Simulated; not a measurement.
# H4Cl4Br, r2SCAN: a self-consistent calculation at fixed positions

Program: an electronic-structure code (development build), plane waves with its own PAW datasets. The cell is a crystal's, with a point defect. It was generated, and needn't be a real material.

## Input

Lengths are in Å, energies in eV and positions fractional. Keys for the starting density, mixing and convergence are left out.

```yaml
crystal:
  lattice:
    - [3.390151, 0.065776, -3.451359]
    - [0.147061, 6.749406, 0.015508]
    - [3.376621, 0.081284, 3.437828]
  atoms:
    - { symbol: H, position: [0.976807, 0.011503, 0.99977] }
    - { symbol: H, position: [0.973027, 0.520132, 0.967093] }
    - { symbol: H, position: [0.512676, 0.972844, 0.514261] }
    - { symbol: H, position: [0.480344, 0.497556, 0.451581] }
    - { symbol: Cl, position: [0.992617, 0.277886, 0.492927] }
    - { symbol: Cl, position: [0.979291, 0.765977, 0.495642] }
    - { symbol: Cl, position: [0.475941, 0.244982, 0.989771] }
    - { symbol: Cl, position: [0.506034, 0.763905, 0.011237] }
    - { symbol: Br, position: [0.692407, 0.532145, 0.71171] }
kpoints:
  mp_grid: { grid: [4, 3, 4], shift: [0.0, 0.0, 0.5] }
magnetization:
  spin_polarized: false
scf:
  occupations: { method: fermi_dirac }
  lower_state_search: "off"
hamiltonian:
  pseudopotentials: { kind: paw }
  xc: r2scan
total_charge: 1
basis:
  ecutwfc: 500
```

## Result

- Free energy: -7182.4736 eV per cell, -798.0526 eV per atom (its zero depends on the PAW datasets)
- Energy extrapolated to zero smearing: -7182.3957 eV per cell
- Valence electrons: 38
- k-points at the start of the run: 24
- Spin: not polarised

Electrons near each atom are the smooth valence density's integral over a sphere (radii in Å: H 0.66, Cl 1.28, Br 1.40). The spheres may overlap, only waves up to 11 Å⁻¹ are summed, and the values aren't ionic charges.

| Atom | Electrons |
|---|---|
| H 1 | 0.30 |
| H 2 | 0.46 |
| H 3 | 0.33 |
| H 4 | 0.53 |
| Cl 5 | 5.99 |
| Cl 6 | 6.00 |
| Cl 7 | 5.94 |
| Cl 8 | 6.02 |
| Br 9 | 6.08 |

Long-wave Fourier components of the smooth valence density, as its integral over the cell times exp(-iG·r), in electrons:

| h k l | d, Å | Re | Im |
|---|---|---|---|
| 0 1 0 | 6.745 | -5.25 | 1.23 |
| 1 0 0 | 4.836 | -1.58 | 4.88 |
| 0 0 1 | 4.816 | -1.07 | 4.07 |
| 0 1 1 | 3.984 | 1.52 | -3.71 |
| 1 1 0 | 3.983 | -1.60 | -3.66 |
| 1 -1 0 | 3.879 | 2.32 | -2.88 |
| 0 1 -1 | 3.857 | 1.93 | 3.04 |
| 1 0 -1 | 3.445 | -10.9 | -0.58 |
| 1 0 1 | 3.381 | -16.1 | -2.74 |
| 0 2 0 | 3.372 | -10.6 | 1.35 |
| 1 1 1 | 3.077 | 1.41 | 0.60 |
| 1 -1 -1 | 3.074 | -3.05 | -0.86 |
| 1 1 -1 | 3.062 | -2.84 | 0.44 |
| 1 -1 1 | 2.971 | 2.45 | 1.30 |

This state isn't known to be the ground state.
